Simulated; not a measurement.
# RbZn, a composed functional: a self-consistent calculation at fixed positions

Program: an electronic-structure code (development build), plane waves with its own PAW datasets. The cell is a known structure type with other elements put in, at an estimated volume. It was generated, and needn't be a real material.

## Input

Lengths are in Å, energies in eV and positions fractional. Keys for the starting density, mixing and convergence are left out.

```yaml
crystal:
  lattice:
    - [0.0, 3.16534, 3.16534]
    - [3.16534, 0.0, 3.16534]
    - [3.16534, 3.16534, 0.0]
  atoms:
    - { symbol: Rb, position: [0.0, 0.0, 0.0] }
    - { symbol: Zn, position: [0.25, 0.25, 0.25] }
kpoints:
  mp_grid: { grid: [3, 3, 3], shift: [0, 0, 0] }
magnetization:
  spin_polarized: false
scf:
  occupations: { method: methfessel_paxton, width: 0.2987 }
hamiltonian:
  pseudopotentials: { kind: paw }
  xc: { preset: r2scan0, exx: 0.093 }
basis:
  ecutwfc: 500
```

## Result

The hybrid ran on the mesh above. Its free energy and density were then corrected to a 5×5×5 mesh, by adding the change that an r2SCAN run showed between the two meshes.

- Free energy: -6600.0441 eV per cell, -3300.0220 eV per atom (its zero depends on the PAW datasets)
- Valence electrons: 21
- k-points at the start of the run: 4
- Spin: not polarised

Electrons near each atom are the smooth valence density's integral over a sphere (radii in Å: Rb 1.40, Zn 1.40). The spheres may overlap, only waves up to 11 Å⁻¹ are summed, and the values aren't ionic charges.

| Atom | Electrons |
|---|---|
| Rb 1 | 7.62 |
| Zn 2 | 11.17 |

Long-wave Fourier components of the smooth valence density, as its integral over the cell times exp(-iG·r), in electrons:

| h k l | d, Å | Re | Im |
|---|---|---|---|
| 0 0 1 | 3.655 | 5.05 | -9.39 |
| 0 1 0 | 3.655 | 5.05 | -9.39 |
| 1 0 0 | 3.655 | 5.05 | -9.39 |
| 1 1 1 | 3.655 | 5.05 | 9.39 |
| 0 1 1 | 3.165 | -4.19 | 0.00 |
| 1 0 1 | 3.165 | -4.19 | 0.00 |
| 1 1 0 | 3.165 | -4.19 | 0.00 |
| 0 1 -1 | 2.238 | 9.53 | 0.00 |
| 1 0 -1 | 2.238 | 9.53 | 0.00 |
| 1 1 2 | 2.238 | 9.53 | 0.00 |
| 1 2 1 | 2.238 | 9.53 | 0.00 |
| 1 -1 0 | 2.238 | 9.53 | 0.00 |
| 2 1 1 | 2.238 | 9.53 | 0.00 |
| 0 1 2 | 1.909 | 1.58 | 6.17 |

This state isn't known to be the ground state.
